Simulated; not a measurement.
# LuAl, PBE: a self-consistent calculation at fixed positions

Program: an electronic-structure code (development build), plane waves with its own PAW datasets. The cell is a known structure type with other elements put in, at an estimated volume. It was generated, and needn't be a real material.

## Input

Lengths are in Å, energies in eV and positions fractional. Keys for the starting density, mixing and convergence are left out.

```yaml
crystal:
  lattice:
    - [3.384991, 0.0, 0.0]
    - [0.0, 3.384991, 0.0]
    - [0.0, 0.0, 3.384991]
  atoms:
    - { symbol: Lu, position: [0.5, 0.5, 0.5] }
    - { symbol: Al, position: [0.0, 0.0, 0.0] }
kpoints:
  mp_grid: { grid: [5, 5, 5], shift: [0.5, 0.5, 0.5] }
magnetization:
  spin_polarized: false
scf:
  occupations: { method: fermi_dirac, width: 0.0228 }
  lower_state_search: "off"
hamiltonian:
  pseudopotentials: { kind: paw }
  xc: pbe
basis:
  ecutwfc: 420
```

## Result

- Free energy: -15270.5964 eV per cell, -7635.2982 eV per atom (its zero depends on the PAW datasets)
- Energy extrapolated to zero smearing: -15270.5954 eV per cell
- Valence electrons: 28
- k-points at the start of the run: 10
- Spin: not polarised

Electrons near each atom are the smooth valence density's integral over a sphere (radii in Å: Lu 1.40, Al 1.40). The spheres may overlap, only waves up to 11 Å⁻¹ are summed, and the values aren't ionic charges.

| Atom | Electrons |
|---|---|
| Lu 1 | 23.10 |
| Al 2 | 2.19 |

Long-wave Fourier components of the smooth valence density, as the integral over the cell of the density times exp(-iG·r), in electrons:

| h k l | d, Å | Re | Im |
|---|---|---|---|
| 0 0 1 | 3.385 | -17.5 | 0.00 |
| 0 1 0 | 3.385 | -17.5 | 0.00 |
| 1 0 0 | 3.385 | -17.5 | 0.00 |
| 0 1 1 | 2.394 | 14.8 | 0.00 |
| 0 1 -1 | 2.394 | 14.8 | 0.00 |
| 1 0 1 | 2.394 | 14.8 | 0.00 |
| 1 0 -1 | 2.394 | 14.8 | 0.00 |
| 1 1 0 | 2.394 | 14.8 | 0.00 |
| 1 -1 0 | 2.394 | 14.8 | 0.00 |
| 1 1 1 | 1.954 | -12.5 | 0.00 |
| 1 1 -1 | 1.954 | -12.5 | 0.00 |
| 1 -1 1 | 1.954 | -12.5 | 0.00 |
| 1 -1 -1 | 1.954 | -12.5 | 0.00 |
| 0 0 2 | 1.692 | 10.2 | 0.00 |

This state isn't known to be the ground state.
